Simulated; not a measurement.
# La8S8O7, r2SCAN: a self-consistent calculation at fixed positions

Program: an electronic-structure code (development build), plane waves with its own PAW datasets. The cell is a crystal's, with a point defect. It was generated, and needn't be a real material.

## Input

Lengths are in Å, energies in eV and positions fractional. Keys for the starting density, mixing and convergence are left out.

```yaml
crystal:
  lattice:
    - [0.056154, 6.045051, 0.005059]
    - [6.812141, -2.960093, -0.004439]
    - [0.003432, -0.01011, -12.412853]
  atoms:
    - { symbol: La, position: [0.349112, 0.698127, 0.996304] }
    - { symbol: La, position: [0.350109, 0.683867, 0.511278] }
    - { symbol: La, position: [0.150901, 0.321404, 0.250504] }
    - { symbol: La, position: [0.170194, 0.317787, 0.743282] }
    - { symbol: La, position: [0.646261, 0.293747, 0.997329] }
    - { symbol: La, position: [0.643878, 0.302828, 0.506725] }
    - { symbol: La, position: [0.844436, 0.656785, 0.265372] }
    - { symbol: La, position: [0.82876, 0.692122, 0.75527] }
    - { symbol: S, position: [0.366336, 0.016169, 0.312529] }
    - { symbol: S, position: [0.37568, 0.02052, 0.808113] }
    - { symbol: S, position: [0.128707, 0.002533, 0.060112] }
    - { symbol: S, position: [0.113295, 0.972388, 0.567542] }
    - { symbol: S, position: [0.668218, 0.034396, 0.179198] }
    - { symbol: S, position: [0.621605, 0.993093, 0.684742] }
    - { symbol: S, position: [0.883249, 0.979535, 0.434993] }
    - { symbol: S, position: [0.848883, 0.000436, 0.938839] }
    - { symbol: O, position: [0.524462, 0.498624, 0.358356] }
    - { symbol: O, position: [0.462354, 0.475208, 0.876859] }
    - { symbol: O, position: [0.994875, 0.506717, 0.128644] }
    - { symbol: O, position: [0.015973, 0.490312, 0.644629] }
    - { symbol: O, position: [0.539109, 0.490782, 0.13766] }
    - { symbol: O, position: [0.502415, 0.468274, 0.616287] }
    - { symbol: O, position: [0.992546, 0.491179, 0.382048] }
kpoints:
  mp_grid: { grid: [3, 3, 2], shift: [0.0, 0.5, 0.0] }
magnetization:
  spin_polarized: false
scf:
  occupations: { method: fermi_dirac, width: 0.0107 }
  lower_state_search: "off"
hamiltonian:
  pseudopotentials: { kind: paw }
  xc: r2scan
basis:
  ecutwfc: 500
```

## Result

- Free energy: -61384.4525 eV per cell, -2668.8892 eV per atom (its zero depends on the PAW datasets)
- Energy extrapolated to zero smearing: -61384.4518 eV per cell
- Valence electrons: 178
- k-points at the start of the run: 10
- Spin: not polarised

Electrons near each atom are the smooth valence density's integral over a sphere (radii in Å: La 1.40, S 1.32, O 0.95). The spheres may overlap, only waves up to 11 Å⁻¹ are summed, and the values aren't ionic charges.

| Atom | Electrons |
|---|---|
| La 1 | 8.04 |
| La 2 | 8.04 |
| La 3 | 8.11 |
| La 4 | 8.24 |
| La 5 | 8.10 |
| La 6 | 8.14 |
| La 7 | 8.35 |
| La 8 | 8.06 |
| S 9 | 5.18 |
| S 10 | 5.34 |
| S 11 | 5.25 |
| S 12 | 5.36 |
| S 13 | 5.21 |
| S 14 | 5.35 |
| S 15 | 5.32 |
| S 16 | 5.31 |
| O 17 | 5.69 |
| O 18 | 5.65 |
| O 19 | 5.64 |
| O 20 | 5.67 |
| O 21 | 5.62 |
| O 22 | 5.71 |
| O 23 | 5.68 |

Long-wave Fourier components of the smooth valence density, as its integral over the cell times exp(-iG·r), in electrons:

| h k l | d, Å | Re | Im |
|---|---|---|---|
| 0 0 1 | 12.413 | -4.81 | -2.96 |
| 0 1 0 | 6.839 | -26.2 | -4.31 |
| 0 0 2 | 6.206 | -2.48 | -6.02 |
| 0 1 1 | 5.992 | 4.75 | 4.94 |
| 0 1 -1 | 5.989 | 6.27 | -7.58 |
| 1 0 0 | 5.567 | -6.65 | 1.86 |
| 1 -1 0 | 5.491 | 5.21 | -3.86 |
| 1 0 -1 | 5.082 | -8.34 | 6.16 |
| 1 0 1 | 5.077 | -0.14 | -5.23 |
| 1 -1 -1 | 5.025 | 5.07 | -2.59 |
| 1 -1 1 | 5.019 | -2.00 | 5.44 |
| 0 1 2 | 4.597 | 3.68 | 6.37 |
| 0 1 -2 | 4.595 | 7.28 | -2.47 |
| 1 0 -2 | 4.147 | -12.6 | 4.41 |

This state isn't known to be the ground state.
